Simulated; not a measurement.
# Cd6Lu2, r2SCAN: a self-consistent calculation at fixed positions

Program: an electronic-structure code (development build), plane waves with its own PAW datasets. The cell is a known structure type with other elements put in, at an estimated volume, with no exact symmetry. It was generated, and needn't be a real material.

## Input

Lengths are in Å, energies in eV and positions fractional. Keys for the starting density, mixing and convergence are left out.

```yaml
crystal:
  lattice:
    - [3.55327321, 5.2650173, -0.01789533]
    - [3.55366203, -5.26528079, -0.01756868]
    - [0.02369794, 0.00014803, -4.77554254]
  atoms:
    - { symbol: Cd, position: [0.298547, 0.098587, 0.785869] }
    - { symbol: Cd, position: [0.730768, 0.884733, 0.253869] }
    - { symbol: Cd, position: [0.128115, 0.329672, 0.267221] }
    - { symbol: Cd, position: [0.879833, 0.733389, 0.751372] }
    - { symbol: Lu, position: [0.364936, 0.642023, 0.730725] }
    - { symbol: Lu, position: [0.648497, 0.379317, 0.275739] }
    - { symbol: Cd, position: [0.833284, 0.190954, 0.768024] }
    - { symbol: Cd, position: [0.177943, 0.830316, 0.244692] }
kpoints:
  mp_grid: { grid: [3, 3, 4], shift: [0.0, 0.0, 0.0] }
magnetization:
  spin_polarized: false
scf:
  occupations: { method: fermi_dirac }
  lower_state_search: "off"
hamiltonian:
  pseudopotentials: { kind: paw }
  xc: r2scan
basis:
  ecutwfc: 500
```

## Result

- Free energy: -79098.1060 eV per cell, -9887.2633 eV per atom (its zero depends on the PAW datasets)
- Energy extrapolated to zero smearing: -79098.0601 eV per cell
- Valence electrons: 170
- k-points at the start of the run: 19
- Spin: not polarised

Electrons near each atom are the smooth valence density's integral over a sphere (radii in Å: Cd 1.40, Lu 1.40). The spheres may overlap, only waves up to 11 Å⁻¹ are summed, and the values aren't ionic charges.

| Atom | Electrons |
|---|---|
| Cd 1 | 18.86 |
| Cd 2 | 18.87 |
| Cd 3 | 18.86 |
| Cd 4 | 18.90 |
| Lu 5 | 22.77 |
| Lu 6 | 22.76 |
| Cd 7 | 18.82 |
| Cd 8 | 18.87 |

Long-wave Fourier components of the smooth valence density, as its integral over the cell times exp(-iG·r), in electrons:

| h k l | d, Å | Re | Im |
|---|---|---|---|
| 0 1 0 | 5.891 | 2.44 | 4.55 |
| 1 0 0 | 5.891 | 6.61 | 0.64 |
| 1 -1 0 | 5.265 | 3.80 | -0.27 |
| 0 0 1 | 4.775 | -1.80 | -0.30 |
| 1 0 1 | 3.725 | 12.9 | -4.47 |
| 0 1 1 | 3.725 | -2.11 | 4.79 |
| 0 1 -1 | 3.695 | 17.8 | -7.76 |
| 1 0 -1 | 3.695 | -8.01 | 0.40 |
| 1 1 0 | 3.553 | 18.0 | -0.40 |
| 1 -1 1 | 3.537 | -8.31 | -4.45 |
| 1 -1 -1 | 3.537 | 7.96 | -2.44 |
| 1 -2 0 | 3.147 | 0.82 | -14.9 |
| 2 -1 0 | 3.147 | 2.61 | 9.81 |
| 0 2 0 | 2.945 | -33.8 | 11.7 |

This state isn't known to be the ground state.
